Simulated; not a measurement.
# Cr2Cl4, a composed functional: a self-consistent calculation at fixed positions

Program: an electronic-structure code (development build), plane waves with its own PAW datasets. The cell is strained, with displaced atoms. It was generated, and needn't be a real material.

## Input

Lengths are in Å, energies in eV and positions fractional. Keys for the starting density, mixing and convergence are left out.

```yaml
crystal:
  lattice:
    - [6.886583, 0.054766, -0.033676]
    - [0.049273, 5.896531, -0.019419]
    - [-0.0177, -0.011344, 3.460265]
  atoms:
    - { symbol: Cr, position: [0.015715, 0.000515, 0.024137], spin: 3.0 }
    - { symbol: Cr, position: [0.496397, 0.49818, 0.461261], spin: -3.0 }
    - { symbol: Cl, position: [0.384454, 0.220975, 0.97663] }
    - { symbol: Cl, position: [0.616504, 0.732308, 0.980052] }
    - { symbol: Cl, position: [0.866393, 0.252444, 0.52777] }
    - { symbol: Cl, position: [0.093793, 0.795869, 0.497] }
kpoints:
  mp_grid: { grid: [3, 3, 5], shift: [0, 0, 0] }
magnetization:
  spin_polarized: true
scf:
  occupations: { method: fermi_dirac }
hamiltonian:
  pseudopotentials: { kind: paw }
  xc:
    exchange: pbe
    correlation: pbe
    exx: [{ coeff: 0.161, omega: 1.052 }, { coeff: 0.102 }]
basis:
  ecutwfc: 420
```

## Result

- Free energy: -11080.5088 eV per cell, -1846.7515 eV per atom (its zero depends on the PAW datasets)
- Energy extrapolated to zero smearing: -11080.5087 eV per cell
- Valence electrons: 56
- k-points at the start of the run: 23
- Spin: collinear
- Total spin moment of the cell: about 0.0 μB

Electrons near each atom are the smooth valence density's integral over a sphere (radii in Å: Cr 1.40, Cl 1.28). The spheres may overlap, only waves up to 11 Å⁻¹ are summed, and the values aren't ionic charges. The spin moments are the program's own, from other spheres that don't overlap.

| Atom | Electrons | Spin moment, μB |
|---|---|---|
| Cr 1 | 13.35 | 3.12 |
| Cr 2 | 12.94 | -3.38 |
| Cl 3 | 6.23 | 0.04 |
| Cl 4 | 6.28 | 0.02 |
| Cl 5 | 6.25 | -0.03 |
| Cl 6 | 6.45 | 0.01 |

Long-wave Fourier components of the smooth valence density, as the integral over the cell of the density times exp(-iG·r), in electrons:

| h k l | d, Å | Re | Im |
|---|---|---|---|
| 1 0 0 | 6.886 | 0.00 | -0.30 |
| 0 1 0 | 5.896 | 2.02 | -0.43 |
| 1 1 0 | 4.515 | 23.2 | -2.03 |
| 1 -1 0 | 4.443 | 23.6 | -3.46 |
| 0 0 1 | 3.460 | 0.18 | -2.21 |
| 2 0 0 | 3.443 | 22.1 | -1.23 |
| 1 0 -1 | 3.104 | 8.34 | -1.84 |
| 1 0 1 | 3.079 | 7.04 | -0.86 |
| 2 1 0 | 2.994 | 13.6 | -0.69 |
| 0 1 -1 | 2.993 | 16.8 | -0.64 |
| 0 1 1 | 2.976 | 18.2 | 1.05 |
| 2 -1 0 | 2.952 | -12.9 | -3.73 |
| 0 2 0 | 2.948 | 5.75 | 0.17 |
| 1 1 -1 | 2.762 | -9.06 | 2.00 |

This state isn't known to be the ground state.
